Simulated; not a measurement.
# Ge2Zn2P4, PBE: a self-consistent calculation at fixed positions

Program: an electronic-structure code (development build), plane waves with its own PAW datasets. The cell is strained, with displaced atoms. It was generated, and needn't be a real material.

## Input

Lengths are in Å, energies in eV and positions fractional. Keys for the starting density, mixing and convergence are left out.

```yaml
crystal:
  lattice:
    - [0.00263, 5.347361, 0.010855]
    - [5.59128, 0.00263, 0.046089]
    - [2.751541, 2.6643, -5.285051]
  atoms:
    - { symbol: Ge, position: [0.503492, 0.51851, 0.995648] }
    - { symbol: Ge, position: [0.256691, 0.770411, 0.489891] }
    - { symbol: Zn, position: [0.003215, 0.996682, 0.99987] }
    - { symbol: Zn, position: [0.765712, 0.249379, 0.491046] }
    - { symbol: P, position: [0.381481, 0.379742, 0.749061] }
    - { symbol: P, position: [0.600757, 0.115994, 0.260353] }
    - { symbol: P, position: [0.885738, 0.868147, 0.749212] }
    - { symbol: P, position: [0.121202, 0.623927, 0.266418] }
kpoints:
  mp_grid: { grid: [4, 4, 4], shift: [0.5, 0.0, 0.0] }
magnetization:
  spin_polarized: false
scf:
  occupations: { method: fermi_dirac }
  lower_state_search: "off"
hamiltonian:
  pseudopotentials: { kind: paw }
  xc: pbe
basis:
  ecutwfc: 420
```

## Result

- Free energy: -18252.1595 eV per cell, -2281.5199 eV per atom (its zero depends on the PAW datasets)
- Energy extrapolated to zero smearing: -18252.1591 eV per cell
- Valence electrons: 72
- k-points at the start of the run: 32
- Spin: not polarised

Electrons near each atom are the smooth valence density's integral over a sphere (radii in Å: Ge 1.40, Zn 1.40, P 1.39). The spheres may overlap, only waves up to 11 Å⁻¹ are summed, and the values aren't ionic charges.

| Atom | Electrons |
|---|---|
| Ge 1 | 13.18 |
| Ge 2 | 13.41 |
| Zn 3 | 11.53 |
| Zn 4 | 11.56 |
| P 5 | 4.58 |
| P 6 | 4.75 |
| P 7 | 4.74 |
| P 8 | 4.71 |

Long-wave Fourier components of the smooth valence density, as its integral over the cell times exp(-iG·r), in electrons:

| h k l | d, Å | Re | Im |
|---|---|---|---|
| 0 0 1 | 5.313 | -0.61 | -0.98 |
| 0 1 0 | 4.982 | 0.04 | 3.33 |
| 0 1 1 | 4.914 | -2.83 | -0.68 |
| 1 0 0 | 4.784 | -1.22 | -1.90 |
| 1 0 1 | 4.769 | -2.51 | 1.71 |
| 1 1 1 | 3.866 | -0.02 | 0.78 |
| 1 -1 0 | 3.862 | 0.02 | 0.04 |
| 1 1 0 | 3.148 | 36.5 | 4.15 |
| 1 -1 1 | 3.137 | 37.1 | 9.82 |
| 1 -1 -1 | 3.111 | 37.0 | -8.59 |
| 1 1 2 | 3.105 | 36.4 | -8.82 |
| 0 1 -1 | 3.015 | -2.38 | 0.68 |
| 0 1 2 | 2.970 | -0.22 | 1.74 |
| 1 0 -1 | 2.958 | -1.28 | 1.32 |

This state isn't known to be the ground state.
